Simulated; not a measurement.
# Na2Sc2Se4S, BLYP: a self-consistent calculation at fixed positions

Program: an electronic-structure code (development build), plane waves with its own PAW datasets. The cell is a crystal's, with a point defect. It was generated, and needn't be a real material.

## Input

Lengths are in Å, energies in eV and positions fractional. Keys for the starting density, mixing and convergence are left out.

```yaml
crystal:
  lattice:
    - [5.95781, 3.323194, -0.062499]
    - [-2.152876, 3.612342, -0.070787]
    - [0.090768, -2.499783, 7.308799]
  atoms:
    - { symbol: Na, position: [0.996672, 0.005092, 0.003635] }
    - { symbol: Na, position: [0.487522, 0.487183, 0.992808] }
    - { symbol: Sc, position: [0.250358, 0.734031, 0.485826] }
    - { symbol: Sc, position: [0.749949, 0.249656, 0.513333] }
    - { symbol: Se, position: [0.110753, 0.356238, 0.725688] }
    - { symbol: Se, position: [0.630393, 0.841711, 0.72197] }
    - { symbol: Se, position: [0.387101, 0.140387, 0.276138] }
    - { symbol: Se, position: [0.884919, 0.641498, 0.28217] }
    - { symbol: S, position: [0.68086, 0.058013, 0.077391] }
kpoints:
  mp_grid: { grid: [3, 5, 3], shift: [0.5, 0.5, 0.0] }
magnetization:
  spin_polarized: false
scf:
  occupations: { method: fermi_dirac }
  lower_state_search: "off"
hamiltonian:
  pseudopotentials: { kind: paw }
  xc: blyp
total_charge: 1
basis:
  ecutwfc: 420
```

## Result

- Free energy: -30106.6634 eV per cell, -3345.1848 eV per atom (its zero depends on the PAW datasets)
- Energy extrapolated to zero smearing: -30106.5801 eV per cell
- Valence electrons: 109
- k-points at the start of the run: 23
- Spin: not polarised

Electrons near each atom are the smooth valence density's integral over a sphere (radii in Å: Na 1.40, Sc 1.40, Se 1.40, S 1.32). The spheres may overlap, only waves up to 11 Å⁻¹ are summed, and the values aren't ionic charges.

| Atom | Electrons |
|---|---|
| Na 1 | 8.39 |
| Na 2 | 8.42 |
| Sc 3 | 9.26 |
| Sc 4 | 9.32 |
| Se 5 | 14.96 |
| Se 6 | 14.98 |
| Se 7 | 14.97 |
| Se 8 | 14.95 |
| S 9 | 5.24 |

Long-wave Fourier components of the smooth valence density, as its integral over the cell times exp(-iG·r), in electrons:

| h k l | d, Å | Re | Im |
|---|---|---|---|
| 0 0 1 | 7.259 | -8.26 | -2.10 |
| 1 0 0 | 6.717 | -0.96 | 5.56 |
| 1 0 -1 | 5.418 | -1.46 | 0.64 |
| 1 0 1 | 4.554 | -2.54 | 3.91 |
| 0 1 -1 | 4.074 | 4.09 | 0.51 |
| 0 1 0 | 3.999 | 1.82 | -1.53 |
| 0 0 2 | 3.630 | -15.4 | -1.66 |
| 1 -1 0 | 3.564 | 1.65 | 3.05 |
| 1 1 -1 | 3.507 | -1.97 | 2.97 |
| 1 -1 1 | 3.459 | -20.2 | 5.75 |
| 1 0 -2 | 3.452 | -6.57 | -0.18 |
| 2 0 0 | 3.359 | 2.80 | -0.94 |
| 1 1 0 | 3.322 | -18.7 | 4.26 |
| 2 0 -1 | 3.271 | -19.3 | -0.32 |

This state isn't known to be the ground state.
